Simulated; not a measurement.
# RhMn3N, a composed functional: a self-consistent calculation at fixed positions

Program: an electronic-structure code (development build), plane waves with its own PAW datasets. The cell matches entry 1009048 of the Crystallography Open Database, at 0.990 times its volume per atom.

## Input

Lengths are in Å, energies in eV and positions fractional. Keys for the starting density, mixing and convergence are left out.

```yaml
crystal:
  lattice:
    - [3.924314, 0.0, 0.0]
    - [0.0, 3.924314, 0.0]
    - [0.0, 0.0, 3.924314]
  atoms:
    - { symbol: Rh, position: [0.0, 0.0, 0.0], spin: -1.0 }
    - { symbol: Mn, position: [0.0, 0.5, 0.5], spin: -4.5 }
    - { symbol: Mn, position: [0.5, 0.0, 0.5], spin: 4.5 }
    - { symbol: Mn, position: [0.5, 0.5, 0.0], spin: -4.5 }
    - { symbol: "N", position: [0.5, 0.5, 0.5] }
kpoints:
  mp_grid: { grid: [3, 3, 3], shift: [0, 0, 0] }
magnetization:
  spin_polarized: true
scf:
  occupations: { method: fermi_dirac }
hamiltonian:
  pseudopotentials: { kind: paw }
  xc:
    exchange: pbe
    correlation: pbe
    exx: { coeff: 0.238, omega: 0.115 }
basis:
  ecutwfc: 420
```

## Result

The hybrid ran on the mesh above. Its free energy and density were then corrected to a 5×5×5 mesh, by adding the change that a PBE run showed between the two meshes.

- Free energy: -18484.4897 eV per cell, -3696.8979 eV per atom (its zero depends on the PAW datasets)
- Valence electrons: 67
- k-points at the start of the run: 6
- Spin: collinear
- Total spin moment of the cell: about -4.2 μB

Electrons near each atom are the smooth valence density's integral over a sphere (radii in Å: Rh 1.40, Mn 1.40, N 1.02). The spheres may overlap, only waves up to 11 Å⁻¹ are summed, and the values aren't ionic charges. The spin moments are the program's own, from other spheres that don't overlap.

| Atom | Electrons | Spin moment, μB |
|---|---|---|
| Rh 1 | 16.38 | -0.23 |
| Mn 2 | 14.80 | -3.44 |
| Mn 3 | 14.82 | 3.31 |
| Mn 4 | 14.80 | -3.44 |
| N 5 | 5.24 | 0.04 |

Long-wave Fourier components of the smooth valence density, as its integral over the cell times exp(-iG·r), in electrons:

| h k l | d, Å | Re | Im |
|---|---|---|---|
| 0 0 1 | 3.924 | -2.85 | 0.00 |
| 0 1 0 | 3.924 | -2.91 | 0.00 |
| 1 0 0 | 3.924 | -2.85 | 0.00 |
| 0 1 1 | 2.775 | 3.33 | 0.00 |
| 0 1 -1 | 2.775 | 3.33 | 0.00 |
| 1 0 1 | 2.775 | 3.40 | 0.00 |
| 1 0 -1 | 2.775 | 3.40 | 0.00 |
| 1 1 0 | 2.775 | 3.33 | 0.00 |
| 1 -1 0 | 2.775 | 3.33 | 0.00 |
| 1 1 1 | 2.266 | 30.6 | 0.00 |
| 1 1 -1 | 2.266 | 30.6 | 0.00 |
| 1 -1 1 | 2.266 | 30.6 | 0.00 |
| 1 -1 -1 | 2.266 | 30.6 | 0.00 |
| 0 0 2 | 1.962 | 30.6 | 0.00 |

This state isn't known to be the ground state.
